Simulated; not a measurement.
# Sb2Lu2Br2S3, RPBE: a self-consistent calculation at fixed positions

Program: an electronic-structure code (development build), plane waves with its own PAW datasets. The cell is a crystal's, with a point defect. It was generated, and needn't be a real material.

## Input

Lengths are in Å, energies in eV and positions fractional. Keys for the starting density, mixing and convergence are left out.

```yaml
crystal:
  lattice:
    - [-0.014812, 3.956395, 0.038453]
    - [6.43161, -2.002572, -0.01085]
    - [0.173347, -0.09519, -9.568926]
  atoms:
    - { symbol: Sb, position: [0.229793, 0.525897, 0.292643] }
    - { symbol: Sb, position: [0.722157, 0.43513, 0.708818] }
    - { symbol: Lu, position: [0.988137, 0.994562, 0.985894] }
    - { symbol: Lu, position: [0.984934, 0.966713, 0.488717] }
    - { symbol: Br, position: [0.326963, 0.72905, 0.930475] }
    - { symbol: Br, position: [0.653783, 0.225311, 0.074062] }
    - { symbol: S, position: [0.350266, 0.712117, 0.532181] }
    - { symbol: S, position: [0.650282, 0.3002, 0.44054] }
    - { symbol: S, position: [0.967946, 0.807367, 0.280971] }
kpoints:
  mp_grid: { grid: [5, 3, 2], shift: [0.0, 0.5, 0.5] }
magnetization:
  spin_polarized: false
scf:
  occupations: { method: methfessel_paxton, width: 0.0137 }
  lower_state_search: "off"
hamiltonian:
  pseudopotentials: { kind: paw }
  xc: rpbe
basis:
  ecutwfc: 420
```

## Result

- Free energy: -50776.5035 eV per cell, -5641.8337 eV per atom (its zero depends on the PAW datasets)
- Energy extrapolated to zero smearing: -50776.5035 eV per cell
- Valence electrons: 112
- k-points at the start of the run: 15
- Spin: not polarised

Electrons near each atom are the smooth valence density's integral over a sphere (radii in Å: Sb 1.40, Lu 1.40, Br 1.40, S 1.32). The spheres may overlap, only waves up to 11 Å⁻¹ are summed, and the values aren't ionic charges.

| Atom | Electrons |
|---|---|
| Sb 1 | 12.98 |
| Sb 2 | 12.85 |
| Lu 3 | 22.89 |
| Lu 4 | 23.03 |
| Br 5 | 6.20 |
| Br 6 | 6.25 |
| S 7 | 5.43 |
| S 8 | 5.28 |
| S 9 | 5.60 |

Long-wave Fourier components of the smooth valence density, as its integral over the cell times exp(-iG·r), in electrons:

| h k l | d, Å | Re | Im |
|---|---|---|---|
| 0 0 1 | 9.568 | -7.58 | -5.98 |
| 0 1 0 | 6.423 | 18.9 | 7.23 |
| 0 1 1 | 5.375 | 12.9 | -5.10 |
| 0 1 -1 | 5.292 | 4.45 | -3.21 |
| 0 0 2 | 4.784 | 30.1 | 9.54 |
| 0 1 2 | 3.868 | 45.0 | 9.52 |
| 0 1 -2 | 3.806 | 59.5 | -0.08 |
| 1 -1 0 | 3.788 | 23.4 | -4.21 |
| 1 0 0 | 3.773 | 32.8 | 3.61 |
| 1 -1 -1 | 3.551 | -13.2 | 4.46 |
| 1 0 -1 | 3.526 | 13.8 | 4.78 |
| 1 -1 1 | 3.494 | 11.6 | 3.41 |
| 1 0 1 | 3.494 | -14.2 | -5.76 |
| 0 2 0 | 3.212 | 35.6 | 12.9 |

This state isn't known to be the ground state.
